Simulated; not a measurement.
# S4Nb2Sn2, PBE: a self-consistent calculation at fixed positions

Program: an electronic-structure code (development build), plane waves with its own PAW datasets. The cell is a slab in vacuum. It was generated, and needn't be a real material.

## Input

Lengths are in Å, energies in eV and positions fractional. Keys for the starting density, mixing and convergence are left out.

```yaml
crystal:
  lattice:
    - [3.304399, 0.0, 0.0]
    - [-0.711889, 18.285999, 0.0]
    - [0.0, 0.0, 12.3532]
  atoms:
    - { symbol: S, position: [0.944964, 0.157465, 0.0419] }
    - { symbol: S, position: [0.900708, 0.661548, 0.046887] }
    - { symbol: S, position: [0.913764, 0.33427, 0.042396] }
    - { symbol: S, position: [0.893377, 0.840541, 0.035932] }
    - { symbol: Nb, position: [0.399428, 0.251914, 0.119438] }
    - { symbol: Nb, position: [0.910295, 0.747418, 0.200509] }
    - { symbol: Sn, position: [0.928056, 0.002988, 0.03945] }
    - { symbol: Sn, position: [0.928445, 0.5033, 0.044179] }
kpoints:
  mp_grid: { grid: [5, 1, 1], shift: [0.5, 0.5, 0.0] }
magnetization:
  spin_polarized: false
scf:
  occupations: { method: fermi_dirac }
  lower_state_search: "off"
hamiltonian:
  pseudopotentials: { kind: paw }
  xc: pbe
basis:
  ecutwfc: 420
```

## Result

- Free energy: -24756.8081 eV per cell, -3094.6010 eV per atom (its zero depends on the PAW datasets)
- Energy extrapolated to zero smearing: -24756.6335 eV per cell
- Valence electrons: 78
- k-points at the start of the run: 3
- Spin: not polarised

Electrons near each atom are the smooth valence density's integral over a sphere (radii in Å: S 1.32, Nb 1.40, Sn 1.40). The spheres may overlap, only waves up to 11 Å⁻¹ are summed, and the values aren't ionic charges.

| Atom | Electrons |
|---|---|
| S 1 | 5.25 |
| S 2 | 5.11 |
| S 3 | 5.33 |
| S 4 | 5.01 |
| Nb 5 | 11.22 |
| Nb 6 | 10.95 |
| Sn 7 | 11.95 |
| Sn 8 | 11.94 |

Long-wave Fourier components of the smooth valence density, as its integral over the cell times exp(-iG·r), in electrons:

| h k l | d, Å | Re | Im |
|---|---|---|---|
| 0 1 0 | 18.286 | -0.03 | 0.01 |
| 0 0 1 | 12.353 | 61.1 | -33.0 |
| 0 1 1 | 10.236 | 3.53 | -4.28 |
| 0 1 -1 | 10.236 | -2.93 | -5.88 |
| 0 2 0 | 9.143 | -7.66 | -1.31 |
| 0 2 1 | 7.349 | 2.33 | 13.4 |
| 0 2 -1 | 7.349 | 3.90 | -15.3 |
| 0 0 2 | 6.177 | 29.9 | -39.2 |
| 0 3 0 | 6.095 | 1.00 | 0.26 |
| 0 1 2 | 5.852 | -3.45 | -8.36 |
| 0 1 -2 | 5.852 | 5.28 | -10.4 |
| 0 3 1 | 5.466 | -2.22 | 3.85 |
| 0 3 -1 | 5.466 | 3.23 | 5.41 |
| 0 2 2 | 5.118 | 18.7 | 8.34 |

This state isn't known to be the ground state.
